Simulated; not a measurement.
# SHo, PBE: a self-consistent calculation at fixed positions

Program: an electronic-structure code (development build), plane waves with its own PAW datasets. The cell is a known structure type with other elements put in, then strained and with its atoms displaced. It was generated, and needn't be a real material.

## Input

Lengths are in Å, energies in eV and positions fractional. Keys for the starting density, mixing and convergence are left out.

```yaml
crystal:
  lattice:
    - [-0.081159, 2.750109, 2.700694]
    - [2.70833, -0.071912, 2.691447]
    - [2.686362, 2.718894, -0.049945]
  atoms:
    - { symbol: S, position: [0.474683, 0.524471, 0.507372] }
    - { symbol: Ho, position: [0.01542, 0.921803, 0.025243] }
kpoints:
  mp_grid: { grid: [6, 6, 6], shift: [0.0, 0.5, 0.0] }
magnetization:
  spin_polarized: false
scf:
  occupations: { method: cold, width: 0.1431 }
  lower_state_search: "off"
hamiltonian:
  pseudopotentials: { kind: paw }
  xc: pbe
basis:
  ecutwfc: 420
```

## Result

- Free energy: -12222.6386 eV per cell, -6111.3193 eV per atom (its zero depends on the PAW datasets)
- Energy extrapolated to zero smearing: -12222.6396 eV per cell
- Valence electrons: 27
- k-points at the start of the run: 108
- Spin: not polarised

Electrons near each atom are the smooth valence density's integral over a sphere (radii in Å: S 1.32, Ho 1.40). The spheres may overlap, only waves up to 11 Å⁻¹ are summed, and the values aren't ionic charges.

| Atom | Electrons |
|---|---|
| S 1 | 5.57 |
| Ho 2 | 19.13 |

Long-wave Fourier components of the smooth valence density, as its integral over the cell times exp(-iG·r), in electrons:

| h k l | d, Å | Re | Im |
|---|---|---|---|
| 1 0 0 | 3.213 | 11.2 | -1.87 |
| 0 1 0 | 3.198 | 9.58 | 7.21 |
| 0 0 1 | 3.166 | 11.0 | -2.10 |
| 1 1 1 | 3.089 | 10.7 | 3.38 |
| 1 0 1 | 2.769 | 14.7 | -2.98 |
| 0 1 1 | 2.736 | 14.2 | 3.70 |
| 1 1 0 | 2.720 | 13.9 | 4.88 |
| 1 -1 0 | 1.984 | 8.49 | -4.92 |
| 0 1 -1 | 1.956 | 8.01 | 5.45 |
| 1 0 -1 | 1.951 | 9.78 | 0.71 |
| 2 1 1 | 1.926 | 9.55 | 1.32 |
| 1 1 2 | 1.911 | 9.48 | 0.63 |
| 1 2 1 | 1.908 | 7.24 | 5.76 |
| 1 -1 1 | 1.686 | 5.27 | -5.15 |

This state isn't known to be the ground state.
